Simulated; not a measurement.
# Tm2Ru4, PBE: a self-consistent calculation at fixed positions

Program: an electronic-structure code (development build), plane waves with its own PAW datasets. The cell is a known structure type with other elements put in, at an estimated volume. It was generated, and needn't be a real material.

## Input

Lengths are in Å, energies in eV and positions fractional. Keys for the starting density, mixing and convergence are left out.

```yaml
crystal:
  lattice:
    - [0.0, 3.70469, 3.70469]
    - [3.70469, 0.0, 3.70469]
    - [3.70469, 3.70469, 0.0]
  atoms:
    - { symbol: Tm, position: [0.0, 0.0, 0.0] }
    - { symbol: Tm, position: [0.25, 0.25, 0.25] }
    - { symbol: Ru, position: [0.625, 0.625, 0.625] }
    - { symbol: Ru, position: [0.125, 0.625, 0.625] }
    - { symbol: Ru, position: [0.625, 0.625, 0.125] }
    - { symbol: Ru, position: [0.625, 0.125, 0.625] }
kpoints:
  mp_grid: { grid: [4, 4, 4], shift: [0.0, 0.0, 0.0] }
magnetization:
  spin_polarized: false
scf:
  occupations: { method: fermi_dirac, width: 0.1082 }
  lower_state_search: "off"
hamiltonian:
  pseudopotentials: { kind: paw }
  xc: pbe
basis:
  ecutwfc: 420
```

## Result

- Free energy: -49338.3977 eV per cell, -8223.0663 eV per atom (its zero depends on the PAW datasets)
- Energy extrapolated to zero smearing: -49337.9213 eV per cell
- Valence electrons: 110
- k-points at the start of the run: 8
- Spin: not polarised

Electrons near each atom are the smooth valence density's integral over a sphere (radii in Å: Tm 1.40, Ru 1.40). The spheres may overlap, only waves up to 11 Å⁻¹ are summed, and the values aren't ionic charges.

| Atom | Electrons |
|---|---|
| Tm 1 | 21.05 |
| Tm 2 | 21.05 |
| Ru 3 | 15.36 |
| Ru 4 | 15.36 |
| Ru 5 | 15.36 |
| Ru 6 | 15.36 |

Long-wave Fourier components of the smooth valence density, as the integral over the cell of the density times exp(-iG·r), in electrons:

| h k l | d, Å | Re | Im |
|---|---|---|---|
| 0 1 0 | 4.278 | 1.21 | -1.21 |
| 1 0 0 | 4.278 | 1.21 | -1.21 |
| 0 0 1 | 4.278 | 1.21 | -1.21 |
| 1 1 1 | 4.278 | 1.21 | 1.21 |
| 1 -1 0 | 2.620 | 28.8 | 0.00 |
| 0 1 -1 | 2.620 | 28.8 | 0.00 |
| 1 0 -1 | 2.620 | 28.8 | 0.00 |
| 1 2 1 | 2.620 | 28.8 | 0.00 |
| 2 1 1 | 2.620 | 28.8 | 0.00 |
| 1 1 2 | 2.620 | 28.8 | 0.00 |
| 0 2 1 | 2.234 | 22.5 | 22.5 |
| 1 1 -1 | 2.234 | 22.5 | -22.5 |
| 1 2 0 | 2.234 | 22.5 | 22.5 |
| 1 -1 1 | 2.234 | 22.5 | -22.5 |

This state isn't known to be the ground state. Spin polarisation was switched off, and a magnetic state may lie much lower.
